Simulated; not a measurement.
# Ni2N4, PBE with on-site exact exchange: a self-consistent calculation at fixed positions

Program: an electronic-structure code (development build), plane waves with its own PAW datasets. The cell is a known structure type with other elements put in, at an estimated volume. It was generated, and needn't be a real material.

## Input

Lengths are in Å, energies in eV and positions fractional. Keys for the starting density, mixing and convergence are left out.

```yaml
crystal:
  lattice:
    - [4.42996535, 0.0, 0.0]
    - [0.0, 2.85008169, 0.0]
    - [-0.14178667, 0.0, 4.53688009]
  symmetry: { detect: false, time_reversal: true }
  atoms:
    - { symbol: Ni, position: [0.0, 0.0, 0.0], spin: 2.0 }
    - { symbol: "N", position: [0.761, 0.5, 0.206] }
    - { symbol: "N", position: [0.239, 0.5, 0.794] }
    - { symbol: "N", position: [0.726, 0.0, 0.704] }
    - { symbol: "N", position: [0.274, 0.0, 0.296] }
    - { symbol: Ni, position: [0.5, 0.5, 0.5], spin: 2.0 }
kpoints:
  mp_grid: { grid: [4, 6, 4], shift: [0.0, 0.5, 0.0] }
magnetization:
  spin_polarized: true
scf:
  occupations: { method: cold, width: 0.0244 }
  lower_state_search: standard
hamiltonian:
  pseudopotentials: { kind: paw }
  xc: pbe
  hubbard:
    projectors: all-electron-ortho-atomic
    sites: [{ species: Ni, l: d, exx: { coeff: 0.17 } }]
basis:
  ecutwfc: 420
```

## Result

- Free energy: -13190.1000 eV per cell, -2198.3500 eV per atom (its zero depends on the PAW datasets)
- Energy extrapolated to zero smearing: -13190.1000 eV per cell
- Valence electrons: 56
- k-points at the start of the run: 48
- Spin: collinear
- Total spin moment of the cell: about 0.3 μB

Electrons near each atom are the smooth valence density's integral over a sphere (radii in Å: Ni 1.38, N 1.02). The spheres may overlap, only waves up to 11 Å⁻¹ are summed, and the values aren't ionic charges. The spin moments are the program's own, from other spheres that don't overlap.

| Atom | Electrons | Spin moment, μB |
|---|---|---|
| Ni 1 | 18.87 | 0.31 |
| N 2 | 4.62 | 0.51 |
| N 3 | 4.62 | -0.60 |
| N 4 | 4.70 | 0.49 |
| N 5 | 4.70 | -0.56 |
| Ni 6 | 19.10 | 0.19 |

Long-wave Fourier components of the smooth valence density, as its integral over the cell times exp(-iG·r), in electrons:

| h k l | d, Å | Re | Im |
|---|---|---|---|
| 0 0 1 | 4.537 | -0.10 | 0.00 |
| 1 0 0 | 4.428 | -0.66 | 0.00 |
| 1 0 -1 | 3.220 | 28.1 | 0.00 |
| 1 0 1 | 3.120 | 27.8 | 0.00 |
| 0 1 0 | 2.850 | 0.03 | 0.00 |
| 0 1 1 | 2.413 | 20.9 | -0.01 |
| 0 1 -1 | 2.413 | 20.9 | 0.01 |
| 1 1 0 | 2.397 | 22.6 | 0.00 |
| 1 -1 0 | 2.397 | 22.6 | 0.00 |
| 0 0 2 | 2.268 | 14.7 | 0.00 |
| 2 0 0 | 2.214 | 13.3 | 0.00 |
| 1 1 -1 | 2.134 | 8.54 | 0.00 |
| 1 -1 -1 | 2.134 | 8.54 | 0.00 |
| 1 1 1 | 2.104 | -8.14 | 0.01 |

This state isn't known to be the ground state.
